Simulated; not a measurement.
# Ho2Ge2Sn2, PBE: a self-consistent calculation at fixed positions

Program: an electronic-structure code (development build), plane waves with its own PAW datasets. The cell is a known structure type with other elements put in, at an estimated volume. It was generated, and needn't be a real material.

## Input

Lengths are in Å, energies in eV and positions fractional. Keys for the starting density, mixing and convergence are left out.

```yaml
crystal:
  lattice:
    - [0.0, 4.419361, 0.0]
    - [4.419361, 0.0, 0.0]
    - [2.209681, 2.209681, -7.556537]
  atoms:
    - { symbol: Ho, position: [0.0, 0.0, 0.0] }
    - { symbol: Ho, position: [0.75, 0.25, 0.5] }
    - { symbol: Ge, position: [0.416, 0.416, 0.168] }
    - { symbol: Ge, position: [0.166, 0.666, 0.668] }
    - { symbol: Sn, position: [0.5823, 0.5823, 0.8354] }
    - { symbol: Sn, position: [0.3323, 0.8323, 0.3354] }
kpoints:
  mp_grid: { grid: [4, 4, 3], shift: [0.0, 0.0, 0.0] }
magnetization:
  spin_polarized: false
scf:
  occupations: { method: fermi_dirac }
  lower_state_search: "off"
hamiltonian:
  pseudopotentials: { kind: paw }
  xc: pbe
basis:
  ecutwfc: 420
```

## Result

- Free energy: -43274.4024 eV per cell, -7212.4004 eV per atom (its zero depends on the PAW datasets)
- Energy extrapolated to zero smearing: -43273.7131 eV per cell
- Valence electrons: 98
- k-points at the start of the run: 17
- Spin: not polarised

Electrons near each atom are the smooth valence density's integral over a sphere (radii in Å: Ho 1.40, Ge 1.40, Sn 1.40). The spheres may overlap, only waves up to 11 Å⁻¹ are summed, and the values aren't ionic charges.

| Atom | Electrons |
|---|---|
| Ho 1 | 18.90 |
| Ho 2 | 18.90 |
| Ge 3 | 13.14 |
| Ge 4 | 13.14 |
| Sn 5 | 12.52 |
| Sn 6 | 12.52 |

Long-wave Fourier components of the smooth valence density, as its integral over the cell times exp(-iG·r), in electrons:

| h k l | d, Å | Re | Im |
|---|---|---|---|
| 0 1 1 | 4.242 | -3.06 | -1.86 |
| 1 0 1 | 4.242 | -1.86 | 3.06 |
| 0 1 0 | 4.242 | -3.06 | 1.86 |
| 1 0 0 | 4.242 | -1.86 | -3.06 |
| 0 0 2 | 3.778 | 10.5 | -1.63 |
| 0 1 2 | 3.322 | 15.8 | -13.0 |
| 0 1 -1 | 3.322 | 15.8 | 13.0 |
| 1 0 2 | 3.322 | 13.0 | 15.8 |
| 1 0 -1 | 3.322 | 13.0 | -15.8 |
| 1 1 0 | 2.888 | 43.8 | 2.93 |
| 1 1 2 | 2.888 | 43.8 | -2.93 |
| 1 -1 1 | 2.888 | 43.8 | -2.93 |
| 1 -1 -1 | 2.888 | 43.8 | 2.93 |
| 0 1 3 | 2.495 | 24.7 | 25.7 |

This state isn't known to be the ground state.
